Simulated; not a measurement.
# V2F6, a composed functional: a self-consistent calculation at fixed positions

Program: an electronic-structure code (development build), plane waves with its own PAW datasets. The cell is a known structure type with other elements put in, at an estimated volume. It was generated, and needn't be a real material.

## Input

Lengths are in Å, energies in eV and positions fractional. Keys for the starting density, mixing and convergence are left out.

```yaml
crystal:
  lattice:
    - [2.3961141, 4.15018572, 0.0]
    - [-2.3961141, 4.15018572, 0.0]
    - [-2.3961141, 1.38339222, 4.55632783]
  atoms:
    - { symbol: V, position: [0.0, 0.0, 0.0] }
    - { symbol: V, position: [0.5, 0.0, 0.5] }
    - { symbol: F, position: [0.0941, 0.1559, 0.25] }
    - { symbol: F, position: [0.75, 0.8441, 0.25] }
    - { symbol: F, position: [0.4059, 0.5, 0.25] }
    - { symbol: F, position: [0.9059, 0.8441, 0.75] }
    - { symbol: F, position: [0.25, 0.1559, 0.75] }
    - { symbol: F, position: [0.5941, 0.5, 0.75] }
kpoints:
  mp_grid: { grid: [5, 5, 4], shift: [0.0, 0.5, 0.0] }
magnetization:
  spin_polarized: false
scf:
  occupations: { method: fermi_dirac }
  lower_state_search: "off"
hamiltonian:
  pseudopotentials: { kind: paw }
  xc:
    exchange: { pbe: { weight: 1.0, kappa: 1.285, mu: 0.169 } }
    correlation: lda
basis:
  ecutwfc: 420
```

## Result

- Free energy: -10733.9466 eV per cell, -1341.7433 eV per atom (its zero depends on the PAW datasets)
- Energy extrapolated to zero smearing: -10733.7319 eV per cell
- Valence electrons: 68
- k-points at the start of the run: 33
- Spin: not polarised

Electrons near each atom are the smooth valence density's integral over a sphere (radii in Å: V 1.40, F 0.96). The spheres may overlap, only waves up to 11 Å⁻¹ are summed, and the values aren't ionic charges.

| Atom | Electrons |
|---|---|
| V 1 | 12.90 |
| V 2 | 12.90 |
| F 3 | 6.77 |
| F 4 | 6.77 |
| F 5 | 6.77 |
| F 6 | 6.77 |
| F 7 | 6.77 |
| F 8 | 6.77 |

Long-wave Fourier components of the smooth valence density, as its integral over the cell times exp(-iG·r), in electrons:

| h k l | d, Å | Re | Im |
|---|---|---|---|
| 1 1 1 | 3.547 | 19.5 | 0.00 |
| 1 0 -1 | 3.547 | 19.5 | 0.00 |
| 0 1 0 | 3.547 | 19.5 | 0.00 |
| 0 1 2 | 2.638 | 13.8 | 0.00 |
| 1 0 1 | 2.638 | 13.8 | 0.00 |
| 1 1 -1 | 2.638 | 13.8 | 0.00 |
| 2 1 0 | 2.396 | -0.25 | 0.00 |
| 1 -1 -1 | 2.396 | -0.25 | 0.00 |
| 1 2 1 | 2.396 | -0.25 | 0.00 |
| 0 0 2 | 2.278 | -14.0 | 0.00 |
| 2 1 1 | 2.121 | -22.0 | 0.00 |
| 2 1 -1 | 2.121 | 22.0 | 0.00 |
| 1 2 0 | 2.121 | -22.0 | 0.00 |
| 1 2 2 | 2.121 | 22.0 | 0.00 |

This state isn't known to be the ground state.
